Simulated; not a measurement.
# Re2Se, a composed functional: a self-consistent calculation at fixed positions

Program: an electronic-structure code (development build), plane waves with its own PAW datasets. The cell is a known structure type with other elements put in, then strained and with its atoms displaced. It was generated, and needn't be a real material.

## Input

Lengths are in Å, energies in eV and positions fractional. Keys for the starting density, mixing and convergence are left out.

```yaml
crystal:
  lattice:
    - [-0.000248, 3.435428, 3.440514]
    - [3.435777, -0.004909, 3.445175]
    - [3.433648, 3.437961, -0.00278]
  atoms:
    - { symbol: Re, position: [0.294612, 0.255477, 0.221261], spin: 2.0 }
    - { symbol: Re, position: [0.749471, 0.720774, 0.784542], spin: 2.0 }
    - { symbol: Se, position: [0.987071, 0.025572, 0.971541], spin: 0.0 }
kpoints:
  mp_grid: { grid: [3, 3, 3], shift: [0, 0, 0] }
magnetization:
  spin_polarized: true
scf:
  occupations: { method: fermi_dirac }
hamiltonian:
  pseudopotentials: { kind: paw }
  xc: { preset: r2scan0, exx: 0.126 }
basis:
  ecutwfc: 500
```

## Result

The hybrid ran on the mesh above. Its free energy and density were then corrected to a 5×5×5 mesh, by adding the change that an r2SCAN run showed between the two meshes.

- Free energy: -27227.6344 eV per cell, -9075.8781 eV per atom (its zero depends on the PAW datasets)
- Valence electrons: 46
- k-points at the start of the run: 14
- Spin: collinear
- Total spin moment of the cell: about 0.0 μB

Electrons near each atom are the smooth valence density's integral over a sphere (radii in Å: Re 1.40, Se 1.40). The spheres may overlap, only waves up to 11 Å⁻¹ are summed, and the values aren't ionic charges. The spin moments are the program's own, from other spheres that don't overlap.

| Atom | Electrons | Spin moment, μB |
|---|---|---|
| Re 1 | 13.02 | -3.07 |
| Re 2 | 13.01 | 3.10 |
| Se 3 | 14.97 | 0.00 |

Long-wave Fourier components of the smooth valence density, as its integral over the cell times exp(-iG·r), in electrons:

| h k l | d, Å | Re | Im |
|---|---|---|---|
| 0 1 0 | 3.976 | 10.1 | -2.22 |
| 0 0 1 | 3.973 | 16.5 | 2.18 |
| 1 0 0 | 3.969 | 9.57 | 1.46 |
| 1 1 1 | 3.968 | 13.6 | 1.18 |
| 1 1 0 | 3.444 | -6.18 | 0.21 |
| 1 0 1 | 3.439 | -6.89 | 5.89 |
| 0 1 1 | 3.435 | -6.63 | -0.82 |
| 0 1 -1 | 2.436 | 20.8 | -1.96 |
| 1 2 1 | 2.433 | 21.7 | -0.66 |
| 1 0 -1 | 2.431 | 21.0 | -2.33 |
| 1 -1 0 | 2.431 | 21.3 | -0.46 |
| 2 1 1 | 2.431 | 21.2 | -1.06 |
| 1 1 2 | 2.429 | 21.4 | 1.27 |
| 1 2 0 | 2.078 | 11.2 | -1.80 |

This state isn't known to be the ground state.
